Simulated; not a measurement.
# Rh2Mg2PdO, a composed functional: a self-consistent calculation at fixed positions

Program: an electronic-structure code (development build), plane waves with its own PAW datasets. The cell is a stack of two films. It was generated, and needn't be a real material.

## Input

Lengths are in Å, energies in eV and positions fractional. Keys for the starting density, mixing and convergence are left out.

```yaml
crystal:
  lattice:
    - [6.262348, -0.075705, -0.256383]
    - [-0.035701, 3.080279, 0.115152]
    - [-0.250159, 0.238252, 6.209733]
  atoms:
    - { symbol: Rh, position: [0.310918, 0.425722, 0.05998] }
    - { symbol: Rh, position: [0.709605, 0.432081, 0.282342] }
    - { symbol: Mg, position: [0.014124, 0.865848, 0.20254] }
    - { symbol: Mg, position: [0.429994, 0.840994, 0.414327] }
    - { symbol: Pd, position: [0.566323, 0.893573, 0.743025] }
    - { symbol: O, position: [0.072044, 0.379174, 0.732783] }
kpoints:
  mp_grid: { grid: [3, 6, 3], shift: [0.5, 0.0, 0.5] }
magnetization:
  spin_polarized: false
scf:
  occupations: { method: fermi_dirac, width: 0.0155 }
  lower_state_search: "off"
hamiltonian:
  pseudopotentials: { kind: paw }
  xc: { exchange: pbe, correlation: none }
basis:
  ecutwfc: 420
```

## Result

- Free energy: -23960.1808 eV per cell, -3993.3635 eV per atom (its zero depends on the PAW datasets)
- Energy extrapolated to zero smearing: -23960.1740 eV per cell
- Valence electrons: 78
- k-points at the start of the run: 28
- Spin: not polarised

Electrons near each atom are the smooth valence density's integral over a sphere (radii in Å: Rh 1.40, Mg 1.40, Pd 1.40, O 0.95). The spheres may overlap, only waves up to 11 Å⁻¹ are summed, and the values aren't ionic charges.

| Atom | Electrons |
|---|---|
| Rh 1 | 16.00 |
| Rh 2 | 16.15 |
| Mg 3 | 9.19 |
| Mg 4 | 9.58 |
| Pd 5 | 17.08 |
| O 6 | 5.23 |

Long-wave Fourier components of the smooth valence density, as its integral over the cell times exp(-iG·r), in electrons:

| h k l | d, Å | Re | Im |
|---|---|---|---|
| 1 0 0 | 6.246 | -18.3 | 0.10 |
| 0 0 1 | 6.181 | 4.58 | -11.7 |
| 1 0 -1 | 4.580 | 2.73 | -4.41 |
| 1 0 1 | 4.228 | 6.94 | -18.5 |
| 2 0 0 | 3.123 | 5.01 | -5.91 |
| 0 0 2 | 3.091 | -21.2 | -3.19 |
| 0 1 0 | 3.073 | -4.93 | 6.28 |
| 2 0 -1 | 2.882 | -18.5 | -9.68 |
| 1 0 -2 | 2.862 | 5.65 | -11.7 |
| 0 1 1 | 2.837 | -10.4 | 5.01 |
| 1 -1 0 | 2.779 | -2.53 | 8.45 |
| 1 1 0 | 2.737 | -4.99 | -3.96 |
| 2 0 1 | 2.702 | 3.15 | 15.3 |
| 1 0 2 | 2.686 | -10.7 | -26.0 |

This state isn't known to be the ground state.
